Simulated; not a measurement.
# Cs2YCl6Na, a composed functional: a self-consistent calculation at fixed positions

Program: an electronic-structure code (development build), plane waves with its own PAW datasets. The cell is strained, with displaced atoms. It was generated, and needn't be a real material.

## Input

Lengths are in Å, energies in eV and positions fractional. Keys for the starting density, mixing and convergence are left out.

```yaml
crystal:
  lattice:
    - [-0.030377, 5.554253, 5.567465]
    - [5.545309, -0.009089, 5.546176]
    - [5.54355, 5.531206, -0.00733]
  atoms:
    - { symbol: Cs, position: [0.272051, 0.285073, 0.225248] }
    - { symbol: Cs, position: [0.72728, 0.754739, 0.781201] }
    - { symbol: "Y", position: [0.972329, 0.983899, 0.012763] }
    - { symbol: Cl, position: [0.768222, 0.237486, 0.245933] }
    - { symbol: Cl, position: [0.233688, 0.747882, 0.266083] }
    - { symbol: Cl, position: [0.248766, 0.736927, 0.779873] }
    - { symbol: Cl, position: [0.740634, 0.234542, 0.772364] }
    - { symbol: Cl, position: [0.219378, 0.268843, 0.761721] }
    - { symbol: Cl, position: [0.737419, 0.74428, 0.234978] }
    - { symbol: Na, position: [0.492323, 0.510022, 0.504888] }
kpoints:
  mp_grid: { grid: [3, 3, 3], shift: [0.5, 0.0, 0.5] }
magnetization:
  spin_polarized: false
scf:
  occupations: { method: cold, width: 0.1621 }
  lower_state_search: "off"
hamiltonian:
  pseudopotentials: { kind: paw }
  xc: { exchange: { rpw86: 0.4, rpbe: 0.6 }, correlation: pbe }
basis:
  ecutwfc: 420
```

## Result

- Free energy: -23305.8423 eV per cell, -2330.5842 eV per atom (its zero depends on the PAW datasets)
- Energy extrapolated to zero smearing: -23305.8423 eV per cell
- Valence electrons: 80
- k-points at the start of the run: 14
- Spin: not polarised

Electrons near each atom are the smooth valence density's integral over a sphere (radii in Å: Cs 1.40, Y 1.40, Cl 1.28, Na 1.40). The spheres may overlap, only waves up to 11 Å⁻¹ are summed, and the values aren't ionic charges.

| Atom | Electrons |
|---|---|
| Cs 1 | 6.67 |
| Cs 2 | 6.67 |
| Y 3 | 8.68 |
| Cl 4 | 6.22 |
| Cl 5 | 6.22 |
| Cl 6 | 6.24 |
| Cl 7 | 6.24 |
| Cl 8 | 6.20 |
| Cl 9 | 6.25 |
| Na 10 | 8.23 |

Long-wave Fourier components of the smooth valence density, as its integral over the cell times exp(-iG·r), in electrons:

| h k l | d, Å | Re | Im |
|---|---|---|---|
| 1 0 0 | 6.444 | 0.37 | 1.08 |
| 0 1 0 | 6.411 | -1.12 | 1.55 |
| 0 0 1 | 6.408 | 5.57 | -0.61 |
| 1 1 1 | 6.397 | 0.54 | 1.62 |
| 1 1 0 | 5.560 | 15.4 | 4.42 |
| 0 1 1 | 5.559 | 15.4 | 0.10 |
| 1 0 1 | 5.547 | 15.1 | 1.76 |
| 1 0 -1 | 3.942 | 12.8 | 2.93 |
| 1 -1 0 | 3.938 | 13.1 | 5.20 |
| 2 1 1 | 3.932 | 12.9 | -3.05 |
| 0 1 -1 | 3.922 | 12.9 | 0.39 |
| 1 2 1 | 3.921 | 12.7 | -1.41 |
| 1 1 2 | 3.916 | 13.1 | 2.13 |
| 1 -1 -1 | 3.363 | 1.20 | 0.59 |

This state isn't known to be the ground state.
